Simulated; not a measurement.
# Lu3Pd2, PBE: a self-consistent calculation at fixed positions

Program: an electronic-structure code (development build), plane waves with its own PAW datasets. The cell is a known structure type with other elements put in, at an estimated volume. It was generated, and needn't be a real material.

## Input

Lengths are in Å, energies in eV and positions fractional. Keys for the starting density, mixing and convergence are left out.

```yaml
crystal:
  lattice:
    - [0.0, 3.577991, 0.0]
    - [3.577991, 0.0, 0.0]
    - [1.788995, 1.788995, -8.034601]
  atoms:
    - { symbol: Lu, position: [0.4, 0.4, 0.2] }
    - { symbol: Lu, position: [0.6, 0.6, 0.8] }
    - { symbol: Pd, position: [0.2, 0.2, 0.6] }
    - { symbol: Pd, position: [0.8, 0.8, 0.4] }
    - { symbol: Lu, position: [0.0, 0.0, 0.0] }
kpoints:
  mp_grid: { grid: [5, 5, 3], shift: [0.0, 0.0, 0.5] }
magnetization:
  spin_polarized: false
scf:
  occupations: { method: fermi_dirac }
  lower_state_search: "off"
hamiltonian:
  pseudopotentials: { kind: paw }
  xc: pbe
basis:
  ecutwfc: 420
```

## Result

- Free energy: -58143.7395 eV per cell, -11628.7479 eV per atom (its zero depends on the PAW datasets)
- Energy extrapolated to zero smearing: -58143.6569 eV per cell
- Valence electrons: 111
- k-points at the start of the run: 24
- Spin: not polarised

Electrons near each atom are the smooth valence density's integral over a sphere (radii in Å: Lu 1.40, Pd 1.40). The spheres may overlap, only waves up to 11 Å⁻¹ are summed, and the values aren't ionic charges.

| Atom | Electrons |
|---|---|
| Lu 1 | 23.06 |
| Lu 2 | 23.06 |
| Pd 3 | 17.20 |
| Pd 4 | 17.20 |
| Lu 5 | 23.22 |

Long-wave Fourier components of the smooth valence density, as its integral over the cell times exp(-iG·r), in electrons:

| h k l | d, Å | Re | Im |
|---|---|---|---|
| 0 0 1 | 8.035 | 10.6 | 0.00 |
| 0 0 2 | 4.017 | -3.57 | 0.00 |
| 0 1 0 | 3.493 | -3.46 | 0.00 |
| 1 0 0 | 3.493 | -3.46 | 0.00 |
| 0 1 1 | 3.493 | -3.46 | 0.00 |
| 1 0 1 | 3.493 | -3.46 | 0.00 |
| 0 1 -1 | 2.975 | 8.78 | 0.00 |
| 1 0 -1 | 2.975 | 8.78 | 0.00 |
| 0 1 2 | 2.975 | 8.78 | 0.00 |
| 1 0 2 | 2.975 | 8.78 | 0.00 |
| 0 0 3 | 2.678 | -3.03 | 0.00 |
| 1 1 1 | 2.530 | 66.0 | 0.00 |
| 1 -1 0 | 2.530 | 66.0 | 0.00 |
| 1 1 0 | 2.413 | 8.73 | 0.00 |

This state isn't known to be the ground state.
